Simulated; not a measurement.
# O4Na2Mn2, r2SCAN: a self-consistent calculation at fixed positions

Program: an electronic-structure code (development build), plane waves with its own PAW datasets. The cell matches entry 1527537 of the Crystallography Open Database, at 1.037 times its volume per atom.

## Input

Lengths are in Å, energies in eV and positions fractional. Keys for the starting density, mixing and convergence are left out.

```yaml
crystal:
  lattice:
    - [2.89382064, 0.0, 0.0]
    - [0.0, 6.41519245, 0.0]
    - [0.0, 0.0, 4.84327799]
  atoms:
    - { symbol: O, position: [0.25, 0.172, 0.75] }
    - { symbol: O, position: [0.75, 0.828, 0.25] }
    - { symbol: Na, position: [0.25, 0.133, 0.25] }
    - { symbol: Na, position: [0.75, 0.867, 0.75] }
    - { symbol: O, position: [0.25, 0.582, 0.75] }
    - { symbol: O, position: [0.75, 0.418, 0.25] }
    - { symbol: Mn, position: [0.25, 0.6265, 0.25], spin: 4.5 }
    - { symbol: Mn, position: [0.75, 0.3735, 0.75], spin: -4.5 }
kpoints:
  mp_grid: { grid: [6, 3, 4], shift: [0.5, 0.5, 0.0] }
magnetization:
  spin_polarized: true
scf:
  occupations: { method: fermi_dirac }
hamiltonian:
  pseudopotentials: { kind: paw }
  xc: r2scan
basis:
  ecutwfc: 500
```

## Result

- Free energy: -13065.4786 eV per cell, -1633.1848 eV per atom (its zero depends on the PAW datasets)
- Energy extrapolated to zero smearing: -13065.4783 eV per cell
- Valence electrons: 72
- k-points at the start of the run: 18
- Spin: collinear
- Total spin moment of the cell: about 0.0 μB

Electrons near each atom are the smooth valence density's integral over a sphere (radii in Å: O 0.95, Na 1.40, Mn 1.40). The spheres may overlap, only waves up to 11 Å⁻¹ are summed, and the values aren't ionic charges. The spin moments are the program's own, from other spheres that don't overlap.

| Atom | Electrons | Spin moment, μB |
|---|---|---|
| O 1 | 5.72 | -0.03 |
| O 2 | 5.72 | 0.03 |
| Na 3 | 8.46 | 0.00 |
| Na 4 | 8.46 | 0.00 |
| O 5 | 5.72 | 0.07 |
| O 6 | 5.72 | -0.07 |
| Mn 7 | 14.82 | 3.29 |
| Mn 8 | 14.82 | -3.29 |

Long-wave Fourier components of the smooth valence density, as its integral over the cell times exp(-iG·r), in electrons:

| h k l | d, Å | Re | Im |
|---|---|---|---|
| 0 1 0 | 6.415 | -12.4 | 0.00 |
| 0 1 1 | 3.865 | 9.74 | 0.00 |
| 0 1 -1 | 3.865 | -9.74 | 0.00 |
| 0 2 0 | 3.208 | -2.23 | 0.00 |
| 0 2 1 | 2.674 | -17.5 | 0.00 |
| 0 2 -1 | 2.674 | 17.5 | 0.00 |
| 1 1 0 | 2.638 | 0.84 | 0.00 |
| 1 -1 0 | 2.638 | -0.84 | 0.00 |
| 1 0 1 | 2.484 | -14.7 | 0.00 |
| 1 0 -1 | 2.484 | 14.7 | 0.00 |
| 0 0 2 | 2.422 | -45.0 | 0.00 |
| 1 1 1 | 2.317 | 1.21 | 0.00 |
| 1 1 -1 | 2.317 | -1.21 | 0.00 |
| 1 -1 1 | 2.317 | 1.21 | 0.00 |

This state isn't known to be the ground state.
